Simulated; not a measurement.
# O, PBE: a self-consistent calculation at fixed positions

Program: an electronic-structure code (development build), plane waves with its own PAW datasets. The system is an isolated atom, molecule or cluster in a periodic box.

## Input

Lengths are in Å, energies in eV and positions fractional. Keys for the starting density, mixing and convergence are left out.

```yaml
crystal:
  lattice:
    - [8.478419, 0.0, 0.0]
    - [0.0, 6.940123, 0.0]
    - [0.0, 0.0, 7.426042]
  atoms:
    - { symbol: O, position: [0.978263, 0.460413, 0.239919] }
kpoints:
  mp_grid: { grid: [1, 1, 1], shift: [0.0, 0.0, 0.0] }
magnetization:
  spin_polarized: false
scf:
  occupations: { method: fermi_dirac }
  lower_state_search: "off"
hamiltonian:
  pseudopotentials: { kind: paw }
  xc: pbe
basis:
  ecutwfc: 420
```

## Result

- Free energy: -560.3376 eV per cell, -560.3376 eV per atom (its zero depends on the PAW datasets)
- Energy extrapolated to zero smearing: -560.1467 eV per cell
- Valence electrons: 6
- k-points at the start of the run: 1
- Spin: not polarised

Electrons near each atom are the smooth valence density's integral over a sphere (radii in Å: O 0.95). The spheres may overlap, only waves up to 11 Å⁻¹ are summed, and the values aren't ionic charges.

| Atom | Electrons |
|---|---|
| O 1 | 5.00 |

Long-wave Fourier components of the smooth valence density, as its integral over the cell times exp(-iG·r), in electrons:

| h k l | d, Å | Re | Im |
|---|---|---|---|
| 1 0 0 | 8.478 | 5.66 | 0.78 |
| 0 0 1 | 7.426 | 0.36 | -5.62 |
| 0 1 0 | 6.940 | -5.41 | -1.37 |
| 1 0 1 | 5.586 | 1.07 | -5.26 |
| 1 0 -1 | 5.586 | -0.39 | 5.35 |
| 1 1 0 | 5.370 | -4.93 | -2.00 |
| 1 -1 0 | 5.370 | -5.28 | 0.59 |
| 0 1 1 | 5.071 | -1.61 | 4.99 |
| 0 1 -1 | 5.071 | 0.97 | -5.15 |
| 1 1 1 | 4.352 | -2.17 | 4.51 |
| 1 1 -1 | 4.352 | 1.58 | -4.75 |
| 1 -1 1 | 4.352 | 0.24 | 5.00 |
| 1 -1 -1 | 4.352 | -0.87 | -4.93 |
| 2 0 0 | 4.239 | 4.77 | 1.34 |

This state isn't known to be the ground state.
